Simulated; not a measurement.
# ScAu3, PBE: a self-consistent calculation at fixed positions

Program: an electronic-structure code (development build), plane waves with its own PAW datasets. The cell is a known structure type with other elements put in, then strained and with its atoms displaced. It was generated, and needn't be a real material.

## Input

Lengths are in Å, energies in eV and positions fractional. Keys for the starting density, mixing and convergence are left out.

```yaml
crystal:
  lattice:
    - [4.112562, -0.036844, 0.038499]
    - [-0.036844, 4.173439, 0.078068]
    - [0.038499, 0.078068, 4.160547]
  atoms:
    - { symbol: Sc, position: [0.021247, 0.983539, 0.97392] }
    - { symbol: Au, position: [0.981641, 0.501951, 0.466519] }
    - { symbol: Au, position: [0.482675, 0.02919, 0.518408] }
    - { symbol: Au, position: [0.496137, 0.457562, 0.976338] }
kpoints:
  mp_grid: { grid: [5, 4, 4], shift: [0.0, 0.5, 0.0] }
magnetization:
  spin_polarized: false
scf:
  occupations: { method: fermi_dirac }
  lower_state_search: "off"
hamiltonian:
  pseudopotentials: { kind: paw }
  xc: pbe
basis:
  ecutwfc: 420
```

## Result

- Free energy: -41585.4099 eV per cell, -10396.3525 eV per atom (its zero depends on the PAW datasets)
- Energy extrapolated to zero smearing: -41585.3664 eV per cell
- Valence electrons: 68
- k-points at the start of the run: 40
- Spin: not polarised

Electrons near each atom are the smooth valence density's integral over a sphere (radii in Å: Sc 1.40, Au 1.40). The spheres may overlap, only waves up to 11 Å⁻¹ are summed, and the values aren't ionic charges.

| Atom | Electrons |
|---|---|
| Sc 1 | 9.58 |
| Au 2 | 17.91 |
| Au 3 | 17.97 |
| Au 4 | 17.96 |

Long-wave Fourier components of the smooth valence density, as its integral over the cell times exp(-iG·r), in electrons:

| h k l | d, Å | Re | Im |
|---|---|---|---|
| 0 1 0 | 4.171 | -6.51 | -5.51 |
| 0 0 1 | 4.158 | -6.57 | 2.09 |
| 1 0 0 | 4.112 | -6.77 | -1.34 |
| 0 1 1 | 3.002 | -4.36 | 2.68 |
| 1 -1 0 | 2.955 | -5.29 | -9.04 |
| 1 0 1 | 2.952 | -4.58 | -5.59 |
| 1 1 0 | 2.901 | -5.67 | 2.74 |
| 1 0 -1 | 2.896 | -5.68 | 3.24 |
| 0 1 -1 | 2.891 | -5.44 | -3.53 |
| 1 1 1 | 2.425 | 31.5 | 5.77 |
| 1 -1 -1 | 2.424 | 31.1 | -2.62 |
| 1 -1 1 | 2.394 | 31.8 | 3.41 |
| 1 1 -1 | 2.336 | 31.3 | -0.25 |
| 0 2 0 | 2.085 | 25.2 | 1.84 |

This state isn't known to be the ground state.
